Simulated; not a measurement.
# S8Tl4Au2P2Cs2Cr2Cl6, PBE: a self-consistent calculation at fixed positions

Program: an electronic-structure code (development build), plane waves with its own PAW datasets. The cell is a stack of two films. It was generated, and needn't be a real material.

## Input

Lengths are in Å, energies in eV and positions fractional. Keys for the starting density, mixing and convergence are left out.

```yaml
crystal:
  lattice:
    - [6.064756, 0.010063, -0.035629]
    - [-0.011049, -6.786443, -0.019643]
    - [-0.091834, 0.046113, 15.845154]
  atoms:
    - { symbol: S, position: [0.506554, 0.52594, 0.322237] }
    - { symbol: S, position: [0.800242, 0.031631, 0.083131] }
    - { symbol: S, position: [0.768759, 0.514797, 0.081915] }
    - { symbol: S, position: [0.50954, 0.00016, 0.32185] }
    - { symbol: Tl, position: [0.063188, 0.768266, 0.280506] }
    - { symbol: Tl, position: [0.221354, 0.275862, 0.112473] }
    - { symbol: S, position: [0.903042, 0.776402, 0.477519] }
    - { symbol: S, position: [0.291867, 0.270632, 0.469155] }
    - { symbol: Au, position: [0.656771, 0.506359, 0.203827] }
    - { symbol: Au, position: [0.669254, 0.005291, 0.203528] }
    - { symbol: P, position: [0.960685, 0.767624, 0.0564] }
    - { symbol: P, position: [0.325649, 0.263007, 0.341916] }
    - { symbol: Tl, position: [0.380665, 0.792362, 0.489899] }
    - { symbol: Tl, position: [0.813805, 0.273146, 0.451479] }
    - { symbol: S, position: [0.20759, 0.771389, 0.1178] }
    - { symbol: S, position: [0.058548, 0.273518, 0.278386] }
    - { symbol: Cs, position: [0.794183, 0.866208, 0.635982] }
    - { symbol: Cs, position: [0.327479, 0.875477, 0.897204] }
    - { symbol: Cr, position: [0.058522, 0.354077, 0.772679] }
    - { symbol: Cr, position: [0.568015, 0.368003, 0.770861] }
    - { symbol: Cl, position: [0.337691, 0.138831, 0.700615] }
    - { symbol: Cl, position: [0.839391, 0.132526, 0.834542] }
    - { symbol: Cl, position: [0.34498, 0.357264, 0.889922] }
    - { symbol: Cl, position: [0.812076, 0.606172, 0.826181] }
    - { symbol: Cl, position: [0.332331, 0.6027, 0.699463] }
    - { symbol: Cl, position: [0.815481, 0.369795, 0.644316] }
kpoints:
  mp_grid: { grid: [3, 3, 2], shift: [0.5, 0.0, 0.0] }
magnetization:
  spin_polarized: false
scf:
  occupations: { method: cold, width: 0.1253 }
  lower_state_search: "off"
hamiltonian:
  pseudopotentials: { kind: paw }
  xc: pbe
basis:
  ecutwfc: 420
```

## Result

- Free energy: -105386.4964 eV per cell, -4053.3268 eV per atom (its zero depends on the PAW datasets)
- Energy extrapolated to zero smearing: -105386.4858 eV per cell
- Valence electrons: 236
- k-points at the start of the run: 10
- Spin: not polarised

Electrons near each atom are the smooth valence density's integral over a sphere (radii in Å: S 1.32, Tl 1.40, Au 1.40, P 1.39, Cs 1.40, Cr 1.40, Cl 1.28). The spheres may overlap, only waves up to 11 Å⁻¹ are summed, and the values aren't ionic charges.

| Atom | Electrons |
|---|---|
| S 1 | 5.76 |
| S 2 | 5.81 |
| S 3 | 5.83 |
| S 4 | 5.71 |
| Tl 5 | 11.17 |
| Tl 6 | 11.18 |
| S 7 | 5.17 |
| S 8 | 5.43 |
| Au 9 | 18.40 |
| Au 10 | 18.34 |
| P 11 | 5.65 |
| P 12 | 5.72 |
| Tl 13 | 11.14 |
| Tl 14 | 11.17 |
| S 15 | 5.78 |
| S 16 | 5.62 |
| Cs 17 | 6.77 |
| Cs 18 | 6.69 |
| Cr 19 | 13.21 |
| Cr 20 | 13.35 |
| Cl 21 | 6.24 |
| Cl 22 | 6.27 |
| Cl 23 | 6.24 |
| Cl 24 | 6.25 |
| Cl 25 | 6.21 |
| Cl 26 | 6.21 |

Long-wave Fourier components of the smooth valence density, as its integral over the cell times exp(-iG·r), in electrons:

| h k l | d, Å | Re | Im |
|---|---|---|---|
| 0 0 1 | 15.844 | 0.28 | -21.0 |
| 0 0 2 | 7.922 | -52.5 | -7.86 |
| 0 1 0 | 6.786 | -15.4 | -20.0 |
| 0 1 -1 | 6.251 | -21.7 | 11.9 |
| 0 1 1 | 6.225 | 14.7 | -20.7 |
| 1 0 0 | 6.064 | -8.60 | 17.6 |
| 1 0 -1 | 5.686 | -10.1 | -4.86 |
| 1 0 1 | 5.642 | 16.4 | 5.95 |
| 0 0 3 | 5.281 | -41.3 | -18.0 |
| 0 1 -2 | 5.169 | 10.4 | 20.9 |
| 0 1 2 | 5.139 | 25.8 | 14.3 |
| 1 0 -2 | 4.843 | -6.05 | -15.6 |
| 1 0 2 | 4.788 | 24.1 | -16.7 |
| 1 -1 0 | 4.529 | -0.09 | -2.61 |

This state isn't known to be the ground state.
